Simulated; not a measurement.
# Mg2C2O6, r2SCAN: a self-consistent calculation at fixed positions

Program: an electronic-structure code (development build), plane waves with its own PAW datasets. The cell matches entry 9000973 of the Crystallography Open Database, at 0.997 times its volume per atom.

## Input

Lengths are in Å, energies in eV and positions fractional. Keys for the starting density, mixing and convergence are left out.

```yaml
crystal:
  lattice:
    - [2.31839322, 1.33852498, 5.02634843]
    - [-2.31839322, 1.33852498, 5.02634843]
    - [0.0, -2.67704995, 5.02634843]
  atoms:
    - { symbol: Mg, position: [0.0, 0.0, 0.0] }
    - { symbol: Mg, position: [0.5, 0.5, 0.5] }
    - { symbol: C, position: [0.25, 0.25, 0.25] }
    - { symbol: C, position: [0.75, 0.75, 0.75] }
    - { symbol: O, position: [0.5272, 0.9728, 0.25] }
    - { symbol: O, position: [0.25, 0.5272, 0.9728] }
    - { symbol: O, position: [0.9728, 0.25, 0.5272] }
    - { symbol: O, position: [0.4728, 0.0272, 0.75] }
    - { symbol: O, position: [0.75, 0.4728, 0.0272] }
    - { symbol: O, position: [0.0272, 0.75, 0.4728] }
kpoints:
  mp_grid: { grid: [5, 5, 5], shift: [0.5, 0.5, 0.5] }
magnetization:
  spin_polarized: false
scf:
  occupations: { method: fermi_dirac }
  lower_state_search: "off"
hamiltonian:
  pseudopotentials: { kind: paw }
  xc: r2scan
basis:
  ecutwfc: 500
```

## Result

- Free energy: -7774.1519 eV per cell, -777.4152 eV per atom (its zero depends on the PAW datasets)
- Energy extrapolated to zero smearing: -7774.1519 eV per cell
- Valence electrons: 64
- k-points at the start of the run: 19
- Spin: not polarised

Electrons near each atom are the smooth valence density's integral over a sphere (radii in Å: Mg 1.40, C 1.06, O 0.95). The spheres may overlap, only waves up to 11 Å⁻¹ are summed, and the values aren't ionic charges.

| Atom | Electrons |
|---|---|
| Mg 1 | 9.43 |
| Mg 2 | 9.43 |
| C 3 | 5.95 |
| C 4 | 5.95 |
| O 5 | 6.04 |
| O 6 | 6.04 |
| O 7 | 6.04 |
| O 8 | 6.04 |
| O 9 | 6.04 |
| O 10 | 6.04 |

Long-wave Fourier components of the smooth valence density, as its integral over the cell times exp(-iG·r), in electrons:

| h k l | d, Å | Re | Im |
|---|---|---|---|
| 1 1 0 | 3.544 | 4.02 | 0.00 |
| 0 1 1 | 3.544 | 4.02 | 0.00 |
| 1 0 1 | 3.544 | 4.02 | 0.00 |
| 1 2 1 | 2.748 | 22.7 | 0.00 |
| 2 1 1 | 2.748 | 22.7 | 0.00 |
| 1 1 2 | 2.748 | 22.7 | 0.00 |
| 2 2 2 | 2.513 | -13.9 | 0.00 |
| 0 1 -1 | 2.318 | 5.91 | 0.00 |
| 1 0 -1 | 2.318 | 5.91 | 0.00 |
| 1 -1 0 | 2.318 | 5.91 | 0.00 |
| 1 2 0 | 2.105 | -15.1 | 0.00 |
| 2 1 0 | 2.105 | 15.1 | 0.00 |
| 0 2 1 | 2.105 | 15.1 | 0.00 |
| 2 0 1 | 2.105 | -15.1 | 0.00 |

This state isn't known to be the ground state.
